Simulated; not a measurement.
# Pt2K2Te2, PBE: a self-consistent calculation at fixed positions

Program: an electronic-structure code (development build), plane waves with its own PAW datasets. The cell is a known structure type with other elements put in, then strained and with its atoms displaced. It was generated, and needn't be a real material.

## Input

Lengths are in Å, energies in eV and positions fractional. Keys for the starting density, mixing and convergence are left out.

```yaml
crystal:
  lattice:
    - [2.263844, 3.988374, -0.09399]
    - [-2.280254, 3.997848, -0.043905]
    - [-0.105044, -0.166973, 10.211797]
  atoms:
    - { symbol: Pt, position: [0.365644, 0.323706, 0.242467] }
    - { symbol: Pt, position: [0.655675, 0.685466, 0.746986] }
    - { symbol: K, position: [0.986533, 0.974585, 0.987238] }
    - { symbol: K, position: [0.004972, 0.012535, 0.499169] }
    - { symbol: Te, position: [0.324373, 0.357023, 0.754422] }
    - { symbol: Te, position: [0.642169, 0.70543, 0.25207] }
kpoints:
  mp_grid: { grid: [5, 5, 2], shift: [0.0, 0.0, 0.5] }
magnetization:
  spin_polarized: false
scf:
  occupations: { method: gaussian, width: 0.1337 }
  lower_state_search: "off"
hamiltonian:
  pseudopotentials: { kind: paw }
  xc: pbe
basis:
  ecutwfc: 420
```

## Result

- Free energy: -42084.7075 eV per cell, -7014.1179 eV per atom (its zero depends on the PAW datasets)
- Energy extrapolated to zero smearing: -42084.6912 eV per cell
- Valence electrons: 86
- k-points at the start of the run: 25
- Spin: not polarised

Electrons near each atom are the smooth valence density's integral over a sphere (radii in Å: Pt 1.40, K 1.40, Te 1.40). The spheres may overlap, only waves up to 11 Å⁻¹ are summed, and the values aren't ionic charges.

| Atom | Electrons |
|---|---|
| Pt 1 | 16.99 |
| Pt 2 | 16.96 |
| K 3 | 7.84 |
| K 4 | 7.83 |
| Te 5 | 14.18 |
| Te 6 | 14.21 |

Long-wave Fourier components of the smooth valence density, as its integral over the cell times exp(-iG·r), in electrons:

| h k l | d, Å | Re | Im |
|---|---|---|---|
| 0 0 1 | 10.206 | 0.69 | 0.64 |
| 0 0 2 | 5.103 | -41.9 | 0.26 |
| 1 1 0 | 3.991 | -11.5 | 3.06 |
| 0 1 0 | 3.957 | -9.26 | 2.85 |
| 1 0 0 | 3.941 | -16.3 | 0.14 |
| 1 1 -1 | 3.760 | -3.95 | 3.31 |
| 1 0 -1 | 3.720 | 1.55 | -4.10 |
| 0 1 1 | 3.691 | -4.63 | -2.46 |
| 0 1 -1 | 3.687 | 3.83 | 2.98 |
| 1 1 1 | 3.675 | 3.31 | 3.21 |
| 1 0 1 | 3.633 | -2.22 | 3.34 |
| 0 0 3 | 3.402 | -1.63 | 1.18 |
| 1 1 -2 | 3.197 | 30.5 | -2.29 |
| 1 0 -2 | 3.173 | 35.2 | -1.06 |

This state isn't known to be the ground state.
